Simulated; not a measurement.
# CCl, r2SCAN: a self-consistent calculation at fixed positions

Program: an electronic-structure code (development build), plane waves with its own PAW datasets. The cell is a known structure type with other elements put in, at an estimated volume. It was generated, and needn't be a real material.

## Input

Lengths are in Å, energies in eV and positions fractional. Keys for the starting density, mixing and convergence are left out.

```yaml
crystal:
  lattice:
    - [3.209391, 0.0, 0.0]
    - [0.0, 3.209391, 0.0]
    - [0.0, 0.0, 3.209391]
  atoms:
    - { symbol: C, position: [0.0, 0.0, 0.0] }
    - { symbol: Cl, position: [0.5, 0.5, 0.5] }
kpoints:
  mp_grid: { grid: [6, 6, 6], shift: [0.0, 0.0, 0.0] }
magnetization:
  spin_polarized: false
scf:
  occupations: { method: fermi_dirac }
  lower_state_search: "off"
hamiltonian:
  pseudopotentials: { kind: paw }
  xc: r2scan
basis:
  ecutwfc: 500
```

## Result

- Free energy: -1328.6616 eV per cell, -664.3308 eV per atom (its zero depends on the PAW datasets)
- Energy extrapolated to zero smearing: -1328.6298 eV per cell
- Valence electrons: 11
- k-points at the start of the run: 20
- Spin: not polarised

Electrons near each atom are the smooth valence density's integral over a sphere (radii in Å: C 1.06, Cl 1.28). The spheres may overlap, only waves up to 11 Å⁻¹ are summed, and the values aren't ionic charges.

| Atom | Electrons |
|---|---|
| C 1 | 2.81 |
| Cl 2 | 6.00 |

Long-wave Fourier components of the smooth valence density, as its integral over the cell times exp(-iG·r), in electrons:

| h k l | d, Å | Re | Im |
|---|---|---|---|
| 0 0 1 | 3.209 | -1.57 | 0.00 |
| 0 1 0 | 3.209 | -1.57 | 0.00 |
| 1 0 0 | 3.209 | -1.57 | 0.00 |
| 0 1 1 | 2.269 | 3.29 | 0.00 |
| 0 1 -1 | 2.269 | 3.29 | 0.00 |
| 1 0 1 | 2.269 | 3.29 | 0.00 |
| 1 0 -1 | 2.269 | 3.29 | 0.00 |
| 1 1 0 | 2.269 | 3.29 | 0.00 |
| 1 -1 0 | 2.269 | 3.29 | 0.00 |
| 1 1 1 | 1.853 | -0.20 | 0.00 |
| 1 1 -1 | 1.853 | -0.20 | 0.00 |
| 1 -1 1 | 1.853 | -0.20 | 0.00 |
| 1 -1 -1 | 1.853 | -0.20 | 0.00 |
| 0 0 2 | 1.605 | 0.93 | 0.00 |

This state isn't known to be the ground state.
